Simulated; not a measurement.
# Cr2P2, r2SCAN +U: a self-consistent calculation at fixed positions

Program: an electronic-structure code (development build), plane waves with its own PAW datasets. The cell is a known structure type with other elements put in, at an estimated volume. It was generated, and needn't be a real material.

## Input

Lengths are in Å, energies in eV and positions fractional. Keys for the starting density, mixing and convergence are left out.

```yaml
crystal:
  lattice:
    - [0.0, 5.48562571, 0.0]
    - [3.16713141, 0.0, 0.0]
    - [0.0, 0.0, 3.09096383]
  atoms:
    - { symbol: Cr, position: [0.0, 0.0, 0.0], spin: 3.0 }
    - { symbol: Cr, position: [0.5, 0.5, 0.0], spin: 3.0 }
    - { symbol: P, position: [0.166665, 0.500005, 0.5], spin: 0.0 }
    - { symbol: P, position: [0.666665, 5.0e-06, 0.5], spin: 0.0 }
kpoints:
  mp_grid: { grid: [4, 6, 6], shift: [0.5, 0.0, 0.5] }
magnetization:
  spin_polarized: true
scf:
  occupations: { method: fermi_dirac }
  lower_state_search: "off"
hamiltonian:
  pseudopotentials: { kind: paw }
  xc: r2scan
  hubbard:
    projectors: all-electron-ortho-atomic
    sites: [{ species: Cr, l: d, u_eff: 4.93 }]
basis:
  ecutwfc: 500
```

## Result

- Free energy: -8278.6350 eV per cell, -2069.6588 eV per atom (its zero depends on the PAW datasets)
- Energy extrapolated to zero smearing: -8278.6206 eV per cell
- Valence electrons: 38
- k-points at the start of the run: 24
- Spin: collinear
- Total spin moment of the cell: about 6.2 μB

Electrons near each atom are the smooth valence density's integral over a sphere (radii in Å: Cr 1.40, P 1.39). The spheres may overlap, only waves up to 11 Å⁻¹ are summed, and the values aren't ionic charges. The spin moments are the program's own, from other spheres that don't overlap.

| Atom | Electrons | Spin moment, μB |
|---|---|---|
| Cr 1 | 13.74 | 3.29 |
| Cr 2 | 13.74 | 3.29 |
| P 3 | 5.02 | -0.48 |
| P 4 | 5.02 | -0.48 |

Long-wave Fourier components of the smooth valence density, as the integral over the cell of the density times exp(-iG·r), in electrons:

| h k l | d, Å | Re | Im |
|---|---|---|---|
| 0 0 1 | 3.091 | 15.3 | 0.00 |
| 1 1 0 | 2.743 | 16.3 | 2.61 |
| 1 -1 0 | 2.743 | 16.3 | 2.61 |
| 2 0 0 | 2.743 | 16.3 | -2.60 |
| 1 1 1 | 2.052 | 14.1 | -0.64 |
| 1 1 -1 | 2.052 | 14.1 | -0.64 |
| 1 -1 1 | 2.052 | 14.1 | -0.64 |
| 1 -1 -1 | 2.052 | 14.1 | -0.64 |
| 2 0 1 | 2.052 | 14.1 | 0.63 |
| 2 0 -1 | 2.052 | 14.1 | 0.63 |
| 0 2 0 | 1.584 | 9.61 | 0.00 |
| 3 1 0 | 1.584 | 9.60 | 0.00 |
| 3 -1 0 | 1.584 | 9.60 | 0.00 |
| 0 0 2 | 1.546 | 9.06 | 0.00 |

This state isn't known to be the ground state.
